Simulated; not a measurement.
# Se2Te2Hf2, a composed functional: a self-consistent calculation at fixed positions

Program: an electronic-structure code (development build), plane waves with its own PAW datasets. The cell is a known structure type with other elements put in, at an estimated volume. It was generated, and needn't be a real material.

## Input

Lengths are in Å, energies in eV and positions fractional. Keys for the starting density, mixing and convergence are left out.

```yaml
crystal:
  lattice:
    - [3.924774, 0.0, 0.0]
    - [0.0, 3.924774, 0.0]
    - [0.0, 0.0, 8.72172]
  atoms:
    - { symbol: Se, position: [0.0, 0.5, 0.618] }
    - { symbol: Se, position: [0.5, 0.0, 0.382] }
    - { symbol: Te, position: [0.0, 0.0, 0.0] }
    - { symbol: Te, position: [0.5, 0.5, 0.0] }
    - { symbol: Hf, position: [0.0, 0.5, 0.267] }
    - { symbol: Hf, position: [0.5, 0.0, 0.733] }
kpoints:
  mp_grid: { grid: [5, 5, 2], shift: [0.5, 0.5, 0.5] }
magnetization:
  spin_polarized: false
scf:
  occupations: { method: fermi_dirac }
  lower_state_search: "off"
hamiltonian:
  pseudopotentials: { kind: paw }
  xc: { exchange: r2scan, correlation: pbe }
basis:
  ecutwfc: 500
```

## Result

- Free energy: -56407.5632 eV per cell, -9401.2605 eV per atom (its zero depends on the PAW datasets)
- Energy extrapolated to zero smearing: -56407.4940 eV per cell
- Valence electrons: 116
- k-points at the start of the run: 6
- Spin: not polarised

Electrons near each atom are the smooth valence density's integral over a sphere (radii in Å: Se 1.40, Te 1.40, Hf 1.40). The spheres may overlap, only waves up to 11 Å⁻¹ are summed, and the values aren't ionic charges.

| Atom | Electrons |
|---|---|
| Se 1 | 15.09 |
| Se 2 | 15.09 |
| Te 3 | 14.46 |
| Te 4 | 14.46 |
| Hf 5 | 23.72 |
| Hf 6 | 23.72 |

Long-wave Fourier components of the smooth valence density, as its integral over the cell times exp(-iG·r), in electrons:

| h k l | d, Å | Re | Im |
|---|---|---|---|
| 0 0 1 | 8.722 | 2.00 | 0.00 |
| 0 0 2 | 4.361 | -14.4 | 0.00 |
| 0 1 1 | 3.579 | 0.00 | 21.8 |
| 0 1 -1 | 3.579 | 0.00 | -21.8 |
| 1 0 1 | 3.579 | 0.00 | -21.8 |
| 1 0 -1 | 3.579 | 0.00 | 21.8 |
| 0 1 2 | 2.917 | 0.00 | 14.3 |
| 0 1 -2 | 2.917 | 0.00 | -14.3 |
| 1 0 2 | 2.917 | 0.00 | -14.3 |
| 1 0 -2 | 2.917 | 0.00 | 14.3 |
| 0 0 3 | 2.907 | 41.7 | 0.00 |
| 1 1 0 | 2.775 | -36.0 | 0.00 |
| 1 -1 0 | 2.775 | -36.0 | 0.00 |
| 1 1 1 | 2.645 | 34.8 | 0.00 |

This state isn't known to be the ground state.
